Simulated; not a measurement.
# OH2, r2SCAN: a self-consistent calculation at fixed positions

Program: an electronic-structure code (development build), plane waves with its own PAW datasets. The system is an isolated atom, molecule or cluster in a periodic box.

## Input

Lengths are in Å, energies in eV and positions fractional. Keys for the starting density, mixing and convergence are left out.

```yaml
crystal:
  lattice:
    - [10.494705, 0.0, 0.0]
    - [0.0, 10.213098, 0.0]
    - [0.0, 0.0, 10.663705]
  atoms:
    - { symbol: O, position: [0.455204119, 0.493157541, 0.537742761] }
    - { symbol: H, position: [0.461741539, 0.532244486, 0.447989978] }
    - { symbol: H, position: [0.544795881, 0.467755514, 0.552010022] }
kpoints:
  mp_grid: { grid: [1, 1, 1], shift: [0.0, 0.0, 0.0] }
magnetization:
  spin_polarized: false
scf:
  occupations: { method: fermi_dirac }
  lower_state_search: "off"
hamiltonian:
  pseudopotentials: { kind: paw }
  xc: r2scan
basis:
  ecutwfc: 500
```

## Result

- Free energy: -600.2183 eV per cell, -200.0728 eV per atom (its zero depends on the PAW datasets)
- Energy extrapolated to zero smearing: -600.2183 eV per cell
- Valence electrons: 8
- k-points at the start of the run: 1
- Spin: not polarised

Electrons near each atom are the smooth valence density's integral over a sphere (radii in Å: O 0.95, H 0.66). The spheres may overlap, only waves up to 11 Å⁻¹ are summed, and the values aren't ionic charges.

| Atom | Electrons |
|---|---|
| O 1 | 5.89 |
| H 2 | 0.89 |
| H 3 | 1.01 |

Long-wave Fourier components of the smooth valence density, as its integral over the cell times exp(-iG·r), in electrons:

| h k l | d, Å | Re | Im |
|---|---|---|---|
| 0 0 1 | 10.664 | -7.51 | 1.50 |
| 1 0 0 | 10.495 | -7.46 | -1.75 |
| 0 1 0 | 10.213 | -7.68 | -0.27 |
| 1 0 1 | 7.480 | 7.32 | 0.26 |
| 1 0 -1 | 7.480 | 6.69 | 3.05 |
| 0 1 1 | 7.376 | 7.33 | -1.19 |
| 0 1 -1 | 7.376 | 7.10 | 1.71 |
| 1 1 0 | 7.319 | 7.13 | 1.94 |
| 1 -1 0 | 7.319 | 7.19 | 1.44 |
| 1 1 1 | 6.035 | -7.11 | -0.50 |
| 1 1 -1 | 6.035 | -6.30 | -3.16 |
| 1 -1 1 | 6.035 | -6.95 | 0.01 |
| 1 -1 -1 | 6.035 | -6.56 | -2.71 |
| 0 0 2 | 5.332 | 6.21 | -2.66 |

This state isn't known to be the ground state.
